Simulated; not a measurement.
# Re4Ca2, a composed functional: a self-consistent calculation at fixed positions

Program: an electronic-structure code (development build), plane waves with its own PAW datasets. The cell is a known structure type with other elements put in, at an estimated volume. It was generated, and needn't be a real material.

## Input

Lengths are in Å, energies in eV and positions fractional. Keys for the starting density, mixing and convergence are left out.

```yaml
crystal:
  lattice:
    - [0.0, 3.770104, 3.770104]
    - [3.770104, 0.0, 3.770104]
    - [3.770104, 3.770104, 0.0]
  atoms:
    - { symbol: Re, position: [0.625, 0.625, 0.625] }
    - { symbol: Re, position: [0.125, 0.625, 0.625] }
    - { symbol: Re, position: [0.625, 0.625, 0.125] }
    - { symbol: Re, position: [0.625, 0.125, 0.625] }
    - { symbol: Ca, position: [0.0, 0.0, 0.0] }
    - { symbol: Ca, position: [0.25, 0.25, 0.25] }
kpoints:
  mp_grid: { grid: [3, 3, 3], shift: [0, 0, 0] }
magnetization:
  spin_polarized: false
scf:
  occupations: { method: cold, width: 0.0495 }
hamiltonian:
  pseudopotentials: { kind: paw }
  xc:
    exchange: pbe
    correlation: pbe
    exx: { coeff: 0.461, omega: 0.2 }
basis:
  ecutwfc: 420
```

## Result

The hybrid ran on the mesh above. Its free energy and density were then corrected to a 4×4×4 mesh, by adding the change that a PBE run showed between the two meshes.

- Free energy: -47113.7628 eV per cell, -7852.2938 eV per atom (its zero depends on the PAW datasets)
- Valence electrons: 80
- k-points at the start of the run: 4
- Spin: not polarised

Electrons near each atom are the smooth valence density's integral over a sphere (radii in Å: Re 1.40, Ca 1.40). The spheres may overlap, only waves up to 11 Å⁻¹ are summed, and the values aren't ionic charges.

| Atom | Electrons |
|---|---|
| Re 1 | 13.79 |
| Re 2 | 13.79 |
| Re 3 | 13.79 |
| Re 4 | 13.79 |
| Ca 5 | 8.69 |
| Ca 6 | 8.69 |

Long-wave Fourier components of the smooth valence density, as its integral over the cell times exp(-iG·r), in electrons:

| h k l | d, Å | Re | Im |
|---|---|---|---|
| 0 1 0 | 4.353 | -8.34 | 8.34 |
| 1 0 0 | 4.353 | -8.34 | 8.34 |
| 1 1 1 | 4.353 | -8.34 | -8.34 |
| 0 0 1 | 4.353 | -8.34 | 8.34 |
| 1 1 2 | 2.666 | 10.1 | 0.00 |
| 1 -1 0 | 2.666 | 10.1 | 0.00 |
| 0 1 -1 | 2.666 | 10.1 | 0.00 |
| 1 0 -1 | 2.666 | 10.1 | 0.00 |
| 1 2 1 | 2.666 | 10.1 | 0.00 |
| 2 1 1 | 2.666 | 10.1 | 0.00 |
| 0 1 2 | 2.273 | 12.1 | 12.1 |
| 0 2 1 | 2.273 | 12.1 | 12.1 |
| 1 0 2 | 2.273 | 12.1 | 12.1 |
| 1 2 2 | 2.273 | 12.1 | -12.1 |

This state isn't known to be the ground state.
